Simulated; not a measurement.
# NaSn2As2, a composed functional: a self-consistent calculation at fixed positions

Program: an electronic-structure code (development build), plane waves with its own PAW datasets. The cell is strained, with displaced atoms. It was generated, and needn't be a real material.

## Input

Lengths are in Å, energies in eV and positions fractional. Keys for the starting density, mixing and convergence are left out.

```yaml
crystal:
  lattice:
    - [3.997065, -0.026143, 0.01303]
    - [-2.021173, 3.545878, 0.017575]
    - [-1.976177, 1.254509, 8.815642]
  atoms:
    - { symbol: Na, position: [0.030078, 0.116327, 0.991573] }
    - { symbol: Sn, position: [0.192479, 0.781335, 0.639587] }
    - { symbol: Sn, position: [0.753347, 0.195393, 0.3809] }
    - { symbol: As, position: [0.417317, 0.554807, 0.227119] }
    - { symbol: As, position: [0.607404, 0.433152, 0.808205] }
kpoints:
  mp_grid: { grid: [5, 5, 2], shift: [0.0, 0.5, 0.0] }
magnetization:
  spin_polarized: false
scf:
  occupations: { method: gaussian, width: 0.2165 }
  lower_state_search: "off"
hamiltonian:
  pseudopotentials: { kind: paw }
  xc: { exchange: rpbe, correlation: lda }
basis:
  ecutwfc: 420
```

## Result

- Free energy: -23478.5739 eV per cell, -4695.7148 eV per atom (its zero depends on the PAW datasets)
- Energy extrapolated to zero smearing: -23478.5533 eV per cell
- Valence electrons: 67
- k-points at the start of the run: 26
- Spin: not polarised

Electrons near each atom are the smooth valence density's integral over a sphere (radii in Å: Na 1.40, Sn 1.40, As 1.40). The spheres may overlap, only waves up to 11 Å⁻¹ are summed, and the values aren't ionic charges.

| Atom | Electrons |
|---|---|
| Na 1 | 8.35 |
| Sn 2 | 12.22 |
| Sn 3 | 12.29 |
| As 4 | 14.16 |
| As 5 | 14.14 |

Long-wave Fourier components of the smooth valence density, as the integral over the cell of the density times exp(-iG·r), in electrons:

| h k l | d, Å | Re | Im |
|---|---|---|---|
| 0 0 1 | 8.813 | -2.11 | 0.81 |
| 0 0 2 | 4.407 | -14.5 | 5.69 |
| 0 1 0 | 3.495 | -10.5 | -5.15 |
| 1 -1 -1 | 3.469 | -3.25 | 4.23 |
| 1 0 0 | 3.436 | -7.89 | 0.69 |
| 0 1 1 | 3.425 | -7.81 | -4.73 |
| 1 -1 0 | 3.381 | 2.05 | 0.68 |
| 1 0 -1 | 3.336 | -0.61 | -4.86 |
| 0 1 -1 | 3.097 | 1.12 | -5.43 |
| 1 -1 -2 | 3.093 | -4.23 | 2.73 |
| 1 0 1 | 3.081 | 1.04 | 3.00 |
| 0 1 2 | 2.957 | 40.1 | -8.34 |
| 0 0 3 | 2.938 | 5.38 | 3.22 |
| 1 -1 1 | 2.916 | 38.7 | -0.06 |

This state isn't known to be the ground state.
